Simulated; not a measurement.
# As4Os2, revPBE +U with spin-orbit coupling: a self-consistent calculation at fixed positions

Program: an electronic-structure code (development build), plane waves with its own PAW datasets. The cell is a known structure type with other elements put in, then strained and with its atoms displaced. It was generated, and needn't be a real material.

## Input

Lengths are in Å, energies in eV and positions fractional. Keys for the starting density, mixing and convergence are left out.

```yaml
crystal:
  lattice:
    - [5.569268, -0.064364, 0.031498]
    - [-0.072431, 6.165104, -0.078647]
    - [0.017027, -0.037781, 3.017372]
  atoms:
    - { symbol: As, position: [0.183503, 0.373123, 0.989801] }
    - { symbol: As, position: [0.823829, 0.603035, 0.986182] }
    - { symbol: As, position: [0.675972, 0.122356, 0.493703] }
    - { symbol: As, position: [0.337857, 0.836328, 0.501243] }
    - { symbol: Os, position: [0.01337, 0.009976, 0.010868], spin: 2, spin_axis: [0.00564, -0.01252, 0.99991] }
    - { symbol: Os, position: [0.513472, 0.49565, 0.479239], spin: 2, spin_axis: [0.00564, -0.01252, 0.99991] }
kpoints:
  mp_grid: { grid: [3, 3, 6], shift: [0.5, 0.5, 0.5] }
magnetization:
  noncollinear: true
  spin_orbit: true
scf:
  occupations: { method: gaussian, width: 0.0165 }
hamiltonian:
  pseudopotentials: { kind: paw_fr }
  xc: revpbe
  hubbard:
    projectors: all-electron-ortho-atomic
    sites: [{ species: Os, l: d, u_eff: 2.78 }]
basis:
  ecutwfc: 420
```

## Result

- Free energy: -42283.1890 eV per cell, -7047.1982 eV per atom (its zero depends on the PAW datasets)
- Energy extrapolated to zero smearing: -42283.1890 eV per cell
- Valence electrons: 92
- k-points at the start of the run: 54
- Spin: spinor wavefunctions, with every site's spin moment under 0.01 μB

Electrons near each atom are the smooth valence density's integral over a sphere (radii in Å: As 1.40, Os 1.40). The spheres may overlap, only waves up to 11 Å⁻¹ are summed, and the values aren't ionic charges.

| Atom | Electrons |
|---|---|
| As 1 | 14.38 |
| As 2 | 14.41 |
| As 3 | 14.26 |
| As 4 | 14.28 |
| Os 5 | 14.97 |
| Os 6 | 15.36 |

Eigenvalues of the Hubbard occupation matrices (spin and orbital together):

- Os 5 5d: 0.53 0.53 0.61 0.61 0.68 0.68 0.88 0.88 0.90 0.90
- Os 6 5d: 0.56 0.56 0.64 0.64 0.69 0.69 0.87 0.87 0.89 0.89

Long-wave Fourier components of the smooth valence density, as the integral over the cell of the density times exp(-iG·r), in electrons:

| h k l | d, Å | Re | Im |
|---|---|---|---|
| 0 1 0 | 6.162 | -3.47 | -0.60 |
| 1 0 0 | 5.568 | -1.55 | 0.33 |
| 1 -1 0 | 4.180 | 7.06 | 1.82 |
| 1 1 0 | 4.085 | 10.5 | -2.74 |
| 0 2 0 | 3.081 | 16.6 | -1.53 |
| 0 0 1 | 3.017 | -0.01 | -0.65 |
| 2 0 0 | 2.784 | -5.54 | -1.38 |
| 0 1 -1 | 2.737 | -8.75 | -2.10 |
| 1 -2 0 | 2.723 | -28.7 | 8.30 |
| 0 1 1 | 2.683 | -9.68 | -3.62 |
| 1 2 0 | 2.670 | 34.3 | 4.60 |
| 1 0 1 | 2.664 | 33.1 | -0.71 |
| 1 0 -1 | 2.640 | 32.3 | -3.13 |
| 2 -1 0 | 2.559 | 23.5 | -2.74 |

This state isn't known to be the ground state.
